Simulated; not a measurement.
# Re4Co4B4, a composed functional +U: a self-consistent calculation at fixed positions

Program: an electronic-structure code (development build), plane waves with its own PAW datasets. The cell is strained, with displaced atoms. It was generated, and needn't be a real material.

## Input

Lengths are in Å, energies in eV and positions fractional. Keys for the starting density, mixing and convergence are left out.

```yaml
crystal:
  lattice:
    - [5.96455, 0.117148, 0.144469]
    - [0.066808, 3.16342, -0.006304]
    - [0.167643, -0.012827, 6.754294]
  atoms:
    - { symbol: Re, position: [0.081616, 0.301686, 0.1493] }
    - { symbol: Re, position: [0.48482, 0.772682, 0.67969] }
    - { symbol: Re, position: [0.53293, 0.219499, 0.291826] }
    - { symbol: Re, position: [0.982036, 0.657626, 0.839711] }
    - { symbol: Co, position: [0.166201, 0.215308, 0.54801] }
    - { symbol: Co, position: [0.393912, 0.721934, 0.062385] }
    - { symbol: Co, position: [0.655984, 0.18425, 0.946517] }
    - { symbol: Co, position: [0.838063, 0.715154, 0.411171] }
    - { symbol: B, position: [0.749141, 0.196232, 0.638614] }
    - { symbol: B, position: [0.689622, 0.770665, 0.154913] }
    - { symbol: B, position: [0.285983, 0.217916, 0.903244] }
    - { symbol: B, position: [0.26755, 0.738388, 0.380825] }
kpoints:
  mp_grid: { grid: [3, 6, 3], shift: [0.5, 0.5, 0.0] }
magnetization:
  spin_polarized: false
scf:
  occupations: { method: methfessel_paxton, width: 0.0332 }
  lower_state_search: "off"
hamiltonian:
  pseudopotentials: { kind: paw }
  xc: { exchange: slater, correlation: lda }
  hubbard:
    projectors: atomic
    sites:
      - { species: Co, l: d, u_eff: 1.42 }
      - { species: Re, l: d, u_eff: 0.59 }
basis:
  ecutwfc: 420
```

## Result

- Free energy: -63273.1682 eV per cell, -5272.7640 eV per atom (its zero depends on the PAW datasets)
- Energy extrapolated to zero smearing: -63273.1682 eV per cell
- Valence electrons: 140
- k-points at the start of the run: 27
- Spin: not polarised

Electrons near each atom are the smooth valence density's integral over a sphere (radii in Å: Re 1.40, Co 1.39, B 1.15). The spheres may overlap, only waves up to 11 Å⁻¹ are summed, and the values aren't ionic charges.

| Atom | Electrons |
|---|---|
| Re 1 | 13.97 |
| Re 2 | 13.82 |
| Re 3 | 14.37 |
| Re 4 | 13.73 |
| Co 5 | 17.28 |
| Co 6 | 18.29 |
| Co 7 | 17.79 |
| Co 8 | 17.24 |
| B 9 | 2.94 |
| B 10 | 3.74 |
| B 11 | 3.28 |
| B 12 | 3.09 |

Eigenvalues of the Hubbard occupation matrices (for one spin):

- Re 1 5d: 0.68 0.69 0.71 0.74 0.80
- Re 2 5d: 0.68 0.70 0.72 0.73 0.81
- Re 3 5d: 0.69 0.70 0.74 0.75 0.84
- Re 4 5d: 0.66 0.68 0.72 0.74 0.78
- Co 5 3d: 0.79 0.81 0.83 0.85 0.89
- Co 6 3d: 0.78 0.81 0.84 0.86 0.91
- Co 7 3d: 0.79 0.80 0.83 0.86 0.91
- Co 8 3d: 0.77 0.80 0.85 0.87 0.89

Long-wave Fourier components of the smooth valence density, as its integral over the cell times exp(-iG·r), in electrons:

| h k l | d, Å | Re | Im |
|---|---|---|---|
| 0 0 1 | 6.748 | 6.81 | -5.31 |
| 1 0 0 | 5.955 | -8.07 | -0.37 |
| 1 0 1 | 4.578 | -12.9 | 3.95 |
| 1 0 -1 | 4.360 | -13.8 | -0.84 |
| 0 0 2 | 3.374 | 16.2 | 0.33 |
| 0 1 0 | 3.162 | -0.77 | 0.10 |
| 1 0 2 | 3.000 | -26.7 | 4.84 |
| 2 0 0 | 2.978 | 8.97 | -6.20 |
| 1 0 -2 | 2.876 | 30.5 | -10.7 |
| 0 1 -1 | 2.869 | 1.80 | -3.88 |
| 0 1 1 | 2.857 | -6.08 | 2.18 |
| 1 1 0 | 2.841 | -16.1 | -1.18 |
| 2 0 1 | 2.775 | 15.7 | -0.25 |
| 1 -1 0 | 2.746 | -4.22 | 5.59 |

This state isn't known to be the ground state.
